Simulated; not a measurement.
# Lu2Cl2O4H4, r2SCAN: a self-consistent calculation at fixed positions

Program: an electronic-structure code (development build), plane waves with its own PAW datasets. The cell matches entry 4315699 of the Crystallography Open Database, at 1.035 times its volume per atom.

## Input

Lengths are in Å, energies in eV and positions fractional. Keys for the starting density, mixing and convergence are left out.

```yaml
crystal:
  lattice:
    - [6.255838, 0.0, 0.0]
    - [0.0, 3.55417, 0.0]
    - [-1.705967, 0.0, 6.404295]
  atoms:
    - { symbol: Lu, position: [0.27931, 0.25, 0.10637] }
    - { symbol: Lu, position: [0.72069, 0.75, 0.89363] }
    - { symbol: Cl, position: [0.2271, 0.75, 0.4222] }
    - { symbol: Cl, position: [0.7729, 0.25, 0.5778] }
    - { symbol: O, position: [0.1052, 0.75, 0.906] }
    - { symbol: O, position: [0.8948, 0.25, 0.094] }
    - { symbol: H, position: [0.131, 0.75, 0.7645] }
    - { symbol: H, position: [0.869, 0.25, 0.2355] }
    - { symbol: O, position: [0.5412, 0.75, 0.1582] }
    - { symbol: O, position: [0.4588, 0.25, 0.8418] }
    - { symbol: H, position: [0.6442, 0.75, 0.2996] }
    - { symbol: H, position: [0.3558, 0.25, 0.7004] }
kpoints:
  mp_grid: { grid: [3, 5, 3], shift: [0.0, 0.5, 0.5] }
magnetization:
  spin_polarized: false
scf:
  occupations: { method: fermi_dirac }
  lower_state_search: "off"
hamiltonian:
  pseudopotentials: { kind: paw }
  xc: r2scan
basis:
  ecutwfc: 500
```

## Result

- Free energy: -34009.1815 eV per cell, -2834.0985 eV per atom (its zero depends on the PAW datasets)
- Energy extrapolated to zero smearing: -34009.1815 eV per cell
- Valence electrons: 92
- k-points at the start of the run: 15
- Spin: not polarised

Electrons near each atom are the smooth valence density's integral over a sphere (radii in Å: Lu 1.40, Cl 1.28, O 0.95, H 0.66). The spheres may overlap, only waves up to 11 Å⁻¹ are summed, and the values aren't ionic charges.

| Atom | Electrons |
|---|---|
| Lu 1 | 22.81 |
| Lu 2 | 22.81 |
| Cl 3 | 6.26 |
| Cl 4 | 6.26 |
| O 5 | 5.90 |
| O 6 | 5.90 |
| H 7 | 0.99 |
| H 8 | 0.99 |
| O 9 | 5.89 |
| O 10 | 5.89 |
| H 11 | 0.99 |
| H 12 | 0.99 |

Long-wave Fourier components of the smooth valence density, as its integral over the cell times exp(-iG·r), in electrons:

| h k l | d, Å | Re | Im |
|---|---|---|---|
| 0 0 1 | 6.404 | 39.8 | 0.00 |
| 1 0 0 | 6.045 | -8.30 | 0.00 |
| 1 0 -1 | 5.100 | 17.0 | 0.00 |
| 1 0 1 | 3.921 | -25.8 | 0.00 |
| 0 0 2 | 3.202 | 10.5 | 0.00 |
| 1 0 -2 | 3.190 | 25.7 | 0.00 |
| 0 1 1 | 3.108 | -15.6 | 0.00 |
| 0 1 -1 | 3.108 | 15.6 | 0.00 |
| 1 1 0 | 3.064 | -23.7 | 0.00 |
| 1 -1 0 | 3.064 | 23.7 | 0.00 |
| 2 0 -1 | 3.054 | -20.9 | 0.00 |
| 2 0 0 | 3.022 | -29.1 | 0.00 |
| 1 1 -1 | 2.916 | -20.2 | 0.00 |
| 1 -1 -1 | 2.916 | 20.2 | 0.00 |

This state isn't known to be the ground state.
